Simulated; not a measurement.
# BaAg2CrS, r2SCAN50: a self-consistent calculation at fixed positions

Program: an electronic-structure code (development build), plane waves with its own PAW datasets. The cell is a crystal's, with a point defect. It was generated, and needn't be a real material.

## Input

Lengths are in Å, energies in eV and positions fractional. Keys for the starting density, mixing and convergence are left out.

```yaml
crystal:
  lattice:
    - [4.458004, 0.004233, 0.069244]
    - [-2.225336, 3.861952, -0.019913]
    - [0.113576, 0.027858, 7.12889]
  atoms:
    - { symbol: Ba, position: [0.04214, 0.997573, 0.946794] }
    - { symbol: Ag, position: [0.425235, 0.701499, 0.604888] }
    - { symbol: Ag, position: [0.704826, 0.237273, 0.410601] }
    - { symbol: Cr, position: [0.311367, 0.673091, 0.198206], spin: 3.0 }
    - { symbol: S, position: [0.71514, 0.441102, 0.767984] }
kpoints:
  mp_grid: { grid: [3, 3, 2], shift: [0, 0, 0] }
magnetization:
  spin_polarized: true
scf:
  occupations: { method: fermi_dirac, width: 0.1299 }
hamiltonian:
  pseudopotentials: { kind: paw }
  xc: r2scan50
basis:
  ecutwfc: 500
```

## Result

The hybrid ran on the mesh above. Its free energy and density were then corrected to a 5×5×3 mesh, by adding the change that an r2SCAN run showed between the two meshes.

- Free energy: -25455.6376 eV per cell, -5091.1275 eV per atom (its zero depends on the PAW datasets)
- Valence electrons: 68
- k-points at the start of the run: 10
- Spin: collinear
- Total spin moment of the cell: about 5.3 μB

Electrons near each atom are the smooth valence density's integral over a sphere (radii in Å: Ba 1.40, Ag 1.40, Cr 1.40, S 1.32). The spheres may overlap, only waves up to 11 Å⁻¹ are summed, and the values aren't ionic charges. The spin moments are the program's own, from other spheres that don't overlap.

| Atom | Electrons | Spin moment, μB |
|---|---|---|
| Ba 1 | 7.52 | 0.07 |
| Ag 2 | 18.13 | 0.01 |
| Ag 3 | 18.13 | 0.01 |
| Cr 4 | 13.05 | 4.31 |
| S 5 | 5.53 | 0.00 |

Long-wave Fourier components of the smooth valence density, as its integral over the cell times exp(-iG·r), in electrons:

| h k l | d, Å | Re | Im |
|---|---|---|---|
| 0 0 1 | 7.126 | -16.5 | -3.06 |
| 0 1 0 | 3.864 | -6.75 | 7.66 |
| 1 0 0 | 3.863 | -17.3 | -0.13 |
| 1 -1 0 | 3.858 | -19.7 | 14.7 |
| 0 0 2 | 3.563 | 1.46 | -3.57 |
| 1 0 1 | 3.442 | 14.7 | -11.2 |
| 1 -1 1 | 3.426 | 16.2 | 5.58 |
| 0 1 1 | 3.408 | -1.38 | 3.64 |
| 0 1 -1 | 3.386 | 9.99 | 4.26 |
| 1 -1 -1 | 3.360 | 13.5 | -20.2 |
| 1 0 -1 | 3.353 | 16.1 | -8.65 |
| 1 0 2 | 2.661 | -18.9 | 17.8 |
| 1 -1 2 | 2.648 | 19.6 | -5.36 |
| 0 1 2 | 2.630 | 32.2 | 0.20 |

This state isn't known to be the ground state. A hybrid can settle in a wrong state on a partly filled d or f shell, so these values are doubtful.
